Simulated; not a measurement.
# Rb4O6Pb4, PBE: a self-consistent calculation at fixed positions

Program: an electronic-structure code (development build), plane waves with its own PAW datasets. The cell is a known structure type with other elements put in, then strained and with its atoms displaced. It was generated, and needn't be a real material.

## Input

Lengths are in Å, energies in eV and positions fractional. Keys for the starting density, mixing and convergence are left out.

```yaml
crystal:
  lattice:
    - [-4.268874, 4.622234, 4.370592]
    - [4.579223, -4.395199, 4.453906]
    - [4.239283, 4.365609, -4.143557]
  atoms:
    - { symbol: Rb, position: [0.03739, 0.004635, 0.014653] }
    - { symbol: Rb, position: [0.502255, 0.988341, 0.458074] }
    - { symbol: Rb, position: [0.455455, 0.494839, 0.048055] }
    - { symbol: Rb, position: [0.003844, 0.452774, 0.520811] }
    - { symbol: O, position: [0.241064, 0.501465, 0.278149] }
    - { symbol: O, position: [0.760843, 0.998088, 0.229729] }
    - { symbol: O, position: [0.290295, 0.234689, 0.550054] }
    - { symbol: O, position: [0.227646, 0.760853, 0.995302] }
    - { symbol: O, position: [0.545014, 0.29031, 0.238498] }
    - { symbol: O, position: [0.922212, 0.180382, 0.722072] }
    - { symbol: Pb, position: [0.53049, 0.508633, 0.529206] }
    - { symbol: Pb, position: [0.53409, 0.030783, 0.990534] }
    - { symbol: Pb, position: [0.978004, 0.493571, 0.993777] }
    - { symbol: Pb, position: [0.022771, 0.001423, 0.4896] }
kpoints:
  mp_grid: { grid: [3, 3, 3], shift: [0.5, 0.5, 0.5] }
magnetization:
  spin_polarized: false
scf:
  occupations: { method: fermi_dirac }
  lower_state_search: "off"
hamiltonian:
  pseudopotentials: { kind: paw }
  xc: pbe
basis:
  ecutwfc: 420
```

## Result

- Free energy: -64100.0610 eV per cell, -4578.5758 eV per atom (its zero depends on the PAW datasets)
- Energy extrapolated to zero smearing: -64100.0608 eV per cell
- Valence electrons: 128
- k-points at the start of the run: 14
- Spin: not polarised

Electrons near each atom are the smooth valence density's integral over a sphere (radii in Å: Rb 1.40, O 0.95, Pb 1.40). The spheres may overlap, only waves up to 11 Å⁻¹ are summed, and the values aren't ionic charges.

| Atom | Electrons |
|---|---|
| Rb 1 | 7.48 |
| Rb 2 | 7.49 |
| Rb 3 | 7.52 |
| Rb 4 | 7.49 |
| O 5 | 5.50 |
| O 6 | 5.54 |
| O 7 | 5.61 |
| O 8 | 5.51 |
| O 9 | 5.57 |
| O 10 | 5.52 |
| Pb 11 | 11.88 |
| Pb 12 | 11.95 |
| Pb 13 | 11.90 |
| Pb 14 | 12.10 |

Long-wave Fourier components of the smooth valence density, as its integral over the cell times exp(-iG·r), in electrons:

| h k l | d, Å | Re | Im |
|---|---|---|---|
| 0 1 0 | 6.455 | 2.13 | -15.0 |
| 1 0 0 | 6.452 | 0.03 | -6.19 |
| 1 -1 0 | 6.315 | -0.84 | 7.64 |
| 0 0 1 | 6.256 | -0.41 | -10.9 |
| 0 1 -1 | 6.129 | -0.89 | 9.61 |
| 1 0 -1 | 6.014 | 1.50 | -9.56 |
| 1 -1 1 | 4.489 | -25.8 | -1.37 |
| 1 -1 -1 | 4.401 | -27.6 | -1.13 |
| 1 1 -1 | 4.400 | -24.5 | 9.67 |
| 1 1 0 | 3.754 | 7.13 | 9.72 |
| 1 0 1 | 3.740 | 0.43 | 10.1 |
| 0 1 1 | 3.714 | 2.14 | 9.32 |
| 1 -2 0 | 3.673 | 1.03 | 6.89 |
| 2 -1 0 | 3.671 | -4.96 | 3.85 |

This state isn't known to be the ground state.
